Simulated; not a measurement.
# Zr4P8, r2SCAN: a self-consistent calculation at fixed positions

Program: an electronic-structure code (development build), plane waves with its own PAW datasets. The cell is a slab in vacuum. It was generated, and needn't be a real material.

## Input

Lengths are in Å, energies in eV and positions fractional. Keys for the starting density, mixing and convergence are left out.

```yaml
crystal:
  lattice:
    - [3.612193, 0.0, 0.0]
    - [0.332478, 6.281351, 0.0]
    - [0.0, 0.0, 25.19837642]
  atoms:
    - { symbol: Zr, position: [0.253235, 0.711975, 0.37575035] }
    - { symbol: Zr, position: [0.761084, 0.772313, 0.55870386] }
    - { symbol: Zr, position: [0.27078, 0.206332, 0.44244923] }
    - { symbol: Zr, position: [0.76708, 0.265986, 0.61803015] }
    - { symbol: P, position: [0.257394, 0.073206, 0.55038964] }
    - { symbol: P, position: [0.73726, 0.406664, 0.37414959] }
    - { symbol: P, position: [0.271109, 0.575418, 0.62548893] }
    - { symbol: P, position: [0.765797, 0.895011, 0.44806227] }
    - { symbol: P, position: [0.258178, 0.111099, 0.33732332] }
    - { symbol: P, position: [0.763813, 0.377333, 0.51217009] }
    - { symbol: P, position: [0.263494, 0.594258, 0.48506808] }
    - { symbol: P, position: [0.773012, 0.860961, 0.66267668] }
kpoints:
  mp_grid: { grid: [5, 3, 1], shift: [0.0, 0.5, 0.0] }
magnetization:
  spin_polarized: false
scf:
  occupations: { method: methfessel_paxton, width: 0.2158 }
  lower_state_search: "off"
hamiltonian:
  pseudopotentials: { kind: paw }
  xc: r2scan
efield:
  axis: 3
  dipole_correction: true
  amplitude: 0.086
basis:
  ecutwfc: 500
```

## Result

- Free energy: -22860.1699 eV per cell, -1905.0142 eV per atom (its zero depends on the PAW datasets)
- Energy extrapolated to zero smearing: -22860.1700 eV per cell
- Valence electrons: 88
- k-points at the start of the run: 8
- Spin: not polarised

Electrons near each atom are the smooth valence density's integral over a sphere (radii in Å: Zr 1.40, P 1.39). The spheres may overlap, only waves up to 11 Å⁻¹ are summed, and the values aren't ionic charges.

| Atom | Electrons |
|---|---|
| Zr 1 | 9.95 |
| Zr 2 | 10.11 |
| Zr 3 | 10.12 |
| Zr 4 | 9.95 |
| P 5 | 4.68 |
| P 6 | 4.54 |
| P 7 | 4.55 |
| P 8 | 4.62 |
| P 9 | 4.21 |
| P 10 | 4.77 |
| P 11 | 4.73 |
| P 12 | 4.21 |

Long-wave Fourier components of the smooth valence density, as its integral over the cell times exp(-iG·r), in electrons:

| h k l | d, Å | Re | Im |
|---|---|---|---|
| 0 0 1 | 25.198 | -70.5 | -0.41 |
| 0 0 2 | 12.599 | 30.6 | 0.17 |
| 0 0 3 | 8.399 | 5.63 | 0.66 |
| 0 0 4 | 6.300 | -20.3 | -1.33 |
| 0 1 0 | 6.281 | 0.26 | 0.27 |
| 0 1 1 | 6.095 | 0.49 | 0.24 |
| 0 1 -1 | 6.095 | -0.26 | 0.01 |
| 0 1 2 | 5.622 | -0.93 | -1.06 |
| 0 1 -2 | 5.622 | 0.55 | -0.66 |
| 0 0 5 | 5.040 | 15.0 | 1.10 |
| 0 1 3 | 5.030 | -2.12 | 1.19 |
| 0 1 -3 | 5.030 | -0.44 | 0.98 |
| 0 1 4 | 4.448 | 9.26 | -0.17 |
| 0 1 -4 | 4.448 | -3.21 | -0.77 |

This state isn't known to be the ground state.
